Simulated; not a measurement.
# Rb2InBr6, a composed functional: a self-consistent calculation at fixed positions

Program: an electronic-structure code (development build), plane waves with its own PAW datasets. The cell is a known structure type with other elements put in, then strained and with its atoms displaced. It was generated, and needn't be a real material.

## Input

Lengths are in Å, energies in eV and positions fractional. Keys for the starting density, mixing and convergence are left out.

```yaml
crystal:
  lattice:
    - [0.129077, 5.306237, 5.355712]
    - [5.492097, -0.014252, 5.499041]
    - [5.401573, 5.359042, 0.076273]
  atoms:
    - { symbol: Rb, position: [0.259769, 0.256517, 0.238394] }
    - { symbol: Rb, position: [0.762602, 0.750095, 0.731538] }
    - { symbol: In, position: [0.99965, 0.004864, 0.99333] }
    - { symbol: Br, position: [0.754762, 0.231164, 0.253838] }
    - { symbol: Br, position: [0.237236, 0.770758, 0.245908] }
    - { symbol: Br, position: [0.24335, 0.727758, 0.774664] }
    - { symbol: Br, position: [0.787878, 0.234564, 0.740437] }
    - { symbol: Br, position: [0.242177, 0.236085, 0.751512] }
    - { symbol: Br, position: [0.76453, 0.746908, 0.240353] }
kpoints:
  mp_grid: { grid: [2, 2, 2], shift: [0, 0, 0] }
magnetization:
  spin_polarized: false
scf:
  occupations: { method: fermi_dirac, width: 0.0151 }
hamiltonian:
  pseudopotentials: { kind: paw }
  xc:
    exchange: pbe
    correlation: pbe
    exx: { coeff: 0.351, omega: 0.254 }
basis:
  ecutwfc: 420
```

## Result

The hybrid ran on the mesh above. Its free energy and density were then corrected to a 3×3×3 mesh, by adding the change that a PBE run showed between the two meshes.

- Free energy: -28869.5674 eV per cell, -3207.7297 eV per atom (its zero depends on the PAW datasets)
- Valence electrons: 73
- k-points at the start of the run: 8
- Spin: not polarised

Electrons near each atom are the smooth valence density's integral over a sphere (radii in Å: Rb 1.40, In 1.40, Br 1.40). The spheres may overlap, only waves up to 11 Å⁻¹ are summed, and the values aren't ionic charges.

| Atom | Electrons |
|---|---|
| Rb 1 | 7.44 |
| Rb 2 | 7.44 |
| In 3 | 11.47 |
| Br 4 | 6.08 |
| Br 5 | 6.08 |
| Br 6 | 6.04 |
| Br 7 | 6.14 |
| Br 8 | 6.09 |
| Br 9 | 6.03 |

Long-wave Fourier components of the smooth valence density, as its integral over the cell times exp(-iG·r), in electrons:

| h k l | d, Å | Re | Im |
|---|---|---|---|
| 0 1 0 | 6.295 | 12.3 | -0.37 |
| 1 1 1 | 6.273 | 12.8 | 0.15 |
| 0 0 1 | 6.157 | 11.6 | 0.37 |
| 1 0 0 | 6.076 | 14.1 | -0.16 |
| 1 1 0 | 5.386 | 7.86 | 1.01 |
| 0 1 1 | 5.379 | 7.79 | -0.17 |
| 1 0 1 | 5.339 | 7.81 | -0.32 |
| 1 2 1 | 3.886 | 11.7 | -3.31 |
| 0 1 -1 | 3.816 | 11.1 | 0.12 |
| 1 1 2 | 3.804 | 11.2 | 2.65 |
| 1 -1 0 | 3.775 | 11.6 | 0.66 |
| 2 1 1 | 3.768 | 11.5 | 0.60 |
| 1 0 -1 | 3.730 | 11.0 | -3.42 |
| 1 2 0 | 3.291 | 7.47 | -0.73 |

This state isn't known to be the ground state.
